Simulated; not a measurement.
# TaS2Pb, a composed functional: a self-consistent calculation at fixed positions

Program: an electronic-structure code (development build), plane waves with its own PAW datasets. The cell is a known structure type with other elements put in, at an estimated volume. It was generated, and needn't be a real material.

## Input

Lengths are in Å, energies in eV and positions fractional. Keys for the starting density, mixing and convergence are left out.

```yaml
crystal:
  lattice:
    - [3.325025, 0.0, 0.0]
    - [-1.662513, 2.879559, 0.0]
    - [0.0, 0.0, 9.037495]
  atoms:
    - { symbol: Ta, position: [0.3333, 0.6667, 0.5] }
    - { symbol: S, position: [0.0, 0.0, 0.31] }
    - { symbol: S, position: [0.0, 0.0, 0.69] }
    - { symbol: Pb, position: [0.0, 0.0, 0.0] }
kpoints:
  mp_grid: { grid: [6, 6, 2], shift: [0.0, 0.0, 0.0] }
magnetization:
  spin_polarized: false
scf:
  occupations: { method: fermi_dirac, width: 0.0408 }
  lower_state_search: "off"
hamiltonian:
  pseudopotentials: { kind: paw }
  xc: { exchange: { pbe: 0.66, b88: 0.34 }, correlation: lyp }
basis:
  ecutwfc: 420
```

## Result

- Free energy: -23649.7689 eV per cell, -5912.4422 eV per atom (its zero depends on the PAW datasets)
- Energy extrapolated to zero smearing: -23649.7589 eV per cell
- Valence electrons: 39
- k-points at the start of the run: 26
- Spin: not polarised

Electrons near each atom are the smooth valence density's integral over a sphere (radii in Å: Ta 1.40, S 1.32, Pb 1.40). The spheres may overlap, only waves up to 11 Å⁻¹ are summed, and the values aren't ionic charges.

| Atom | Electrons |
|---|---|
| Ta 1 | 11.11 |
| S 2 | 5.45 |
| S 3 | 5.45 |
| Pb 4 | 12.02 |

Long-wave Fourier components of the smooth valence density, as the integral over the cell of the density times exp(-iG·r), in electrons:

| h k l | d, Å | Re | Im |
|---|---|---|---|
| 0 0 1 | 9.037 | -3.09 | 0.00 |
| 0 0 2 | 4.519 | 13.4 | 0.00 |
| 0 0 3 | 3.013 | 5.96 | 0.00 |
| 0 1 0 | 2.880 | 8.92 | 5.36 |
| 1 0 0 | 2.880 | 8.92 | -5.36 |
| 1 -1 0 | 2.880 | 8.92 | 5.36 |
| 0 1 1 | 2.744 | 8.01 | -5.02 |
| 0 1 -1 | 2.744 | 8.01 | -5.02 |
| 1 0 1 | 2.744 | 8.01 | 5.02 |
| 1 0 -1 | 2.744 | 8.01 | 5.02 |
| 1 -1 1 | 2.744 | 8.02 | -5.02 |
| 1 -1 -1 | 2.744 | 8.02 | -5.02 |
| 0 1 2 | 2.428 | 0.91 | 4.19 |
| 0 1 -2 | 2.428 | 0.91 | 4.19 |

This state isn't known to be the ground state.
